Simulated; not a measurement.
# EuGa2, HSE06: a self-consistent calculation at fixed positions

Program: an electronic-structure code (development build), plane waves with its own PAW datasets. The cell is a known structure type with other elements put in, at an estimated volume. It was generated, and needn't be a real material.

## Input

Lengths are in Å, energies in eV and positions fractional. Keys for the starting density, mixing and convergence are left out.

```yaml
crystal:
  lattice:
    - [2.29750582, 3.97939417, 0.0]
    - [-2.29750582, 3.97939417, 0.0]
    - [0.0, 0.0, 4.39865256]
  atoms:
    - { symbol: Eu, position: [0.0, 0.0, 0.0], spin: 7.0 }
    - { symbol: Ga, position: [0.3333, 0.3334, 0.5] }
    - { symbol: Ga, position: [0.6666, 0.6667, 0.5] }
kpoints:
  mp_grid: { grid: [3, 3, 3], shift: [0, 0, 0] }
magnetization:
  spin_polarized: true
scf:
  occupations: { method: fermi_dirac }
hamiltonian:
  pseudopotentials: { kind: paw }
  xc: hse06
basis:
  ecutwfc: 420
```

## Result

The hybrid ran on the mesh above. Its free energy and density were then corrected to a 5×5×4 mesh, by adding the change that a PBE run showed between the two meshes.

- Free energy: -16337.0690 eV per cell, -5445.6897 eV per atom (its zero depends on the PAW datasets)
- Valence electrons: 43
- k-points at the start of the run: 8
- Spin: collinear
- Total spin moment of the cell: about 7.2 μB

Electrons near each atom are the smooth valence density's integral over a sphere (radii in Å: Eu 1.40, Ga 1.40). The spheres may overlap, only waves up to 11 Å⁻¹ are summed, and the values aren't ionic charges. The spin moments are the program's own, from other spheres that don't overlap.

| Atom | Electrons | Spin moment, μB |
|---|---|---|
| Eu 1 | 14.73 | 7.02 |
| Ga 2 | 11.90 | 0.01 |
| Ga 3 | 11.90 | 0.01 |

Long-wave Fourier components of the smooth valence density, as its integral over the cell times exp(-iG·r), in electrons:

| h k l | d, Å | Re | Im |
|---|---|---|---|
| 0 0 1 | 4.399 | -8.89 | 0.00 |
| 0 1 0 | 3.979 | 1.52 | 0.00 |
| 1 0 0 | 3.979 | 1.52 | 0.00 |
| 1 1 0 | 3.979 | 1.53 | 0.00 |
| 0 1 1 | 2.951 | 18.6 | 0.00 |
| 0 1 -1 | 2.951 | 18.6 | 0.00 |
| 1 0 1 | 2.951 | 18.6 | 0.00 |
| 1 0 -1 | 2.951 | 18.6 | 0.00 |
| 1 1 1 | 2.951 | 18.6 | 0.00 |
| 1 1 -1 | 2.951 | 18.6 | 0.00 |
| 1 -1 0 | 2.297 | 22.7 | 0.01 |
| 1 2 0 | 2.297 | 22.7 | 0.00 |
| 2 1 0 | 2.297 | 22.7 | 0.00 |
| 0 0 2 | 2.199 | 22.0 | 0.00 |

This state isn't known to be the ground state.
